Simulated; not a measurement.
# C3GeH6, HSE06: a self-consistent calculation at fixed positions

Program: an electronic-structure code (development build), plane waves with its own PAW datasets. The system is an isolated atom, molecule or cluster in a periodic box.

## Input

Lengths are in Å, energies in eV and positions fractional. Keys for the starting density, mixing and convergence are left out.

```yaml
crystal:
  lattice:
    - [13.108191, 0.0, 0.0]
    - [0.0, 16.415128, 0.0]
    - [0.0, 0.0, 14.186637]
  atoms:
    - { symbol: C, position: [0.542200675, 0.35875575, 0.573301586] }
    - { symbol: C, position: [0.523673682, 0.441764703, 0.533487552] }
    - { symbol: Ge, position: [0.506779425, 0.52914102, 0.491078634] }
    - { symbol: C, position: [0.480718297, 0.635128549, 0.433255997] }
    - { symbol: H, position: [0.601333797, 0.363250184, 0.631639786] }
    - { symbol: H, position: [0.47919501, 0.333854785, 0.600023255] }
    - { symbol: H, position: [0.57869947, 0.318352222, 0.521664908] }
    - { symbol: H, position: [0.512220072, 0.681647778, 0.480721308] }
    - { symbol: H, position: [0.398666203, 0.64526985, 0.424935708] }
    - { symbol: H, position: [0.516995739, 0.636923147, 0.368360214] }
kpoints:
  mp_grid: { grid: [1, 1, 1], shift: [0, 0, 0] }
magnetization:
  spin_polarized: false
scf:
  occupations: { method: gaussian, width: 0.0464 }
hamiltonian:
  pseudopotentials: { kind: paw }
  xc: hse06
basis:
  ecutwfc: 420
```

## Result

- Free energy: -5139.9091 eV per cell, -513.9909 eV per atom (its zero depends on the PAW datasets)
- Valence electrons: 32
- k-points at the start of the run: 1
- Spin: not polarised

Electrons near each atom are the smooth valence density's integral over a sphere (radii in Å: C 1.06, Ge 1.40, H 0.66). The spheres may overlap, only waves up to 11 Å⁻¹ are summed, and the values aren't ionic charges.

| Atom | Electrons |
|---|---|
| C 1 | 4.68 |
| C 2 | 4.20 |
| Ge 3 | 13.82 |
| C 4 | 4.46 |
| H 5 | 0.82 |
| H 6 | 1.00 |
| H 7 | 0.87 |
| H 8 | 0.86 |
| H 9 | 0.86 |
| H 10 | 0.94 |

Long-wave Fourier components of the smooth valence density, as its integral over the cell times exp(-iG·r), in electrons:

| h k l | d, Å | Re | Im |
|---|---|---|---|
| 0 1 0 | 16.415 | -25.6 | 0.76 |
| 0 0 1 | 14.187 | -29.5 | 0.42 |
| 1 0 0 | 13.108 | -30.4 | 2.25 |
| 0 1 1 | 10.734 | 28.9 | -1.09 |
| 0 1 -1 | 10.734 | 18.9 | -0.78 |
| 1 1 0 | 10.243 | 26.7 | -2.66 |
| 1 -1 0 | 10.243 | 22.2 | -0.74 |
| 1 0 1 | 9.628 | 26.9 | -2.27 |
| 1 0 -1 | 9.628 | 29.4 | -1.72 |
| 1 1 1 | 8.305 | -28.6 | 3.09 |
| 1 1 -1 | 8.305 | -21.0 | 2.14 |
| 1 -1 1 | 8.305 | -15.5 | 0.08 |
| 1 -1 -1 | 8.305 | -26.4 | 0.79 |
| 0 2 0 | 8.208 | 11.9 | -2.11 |

This state isn't known to be the ground state.
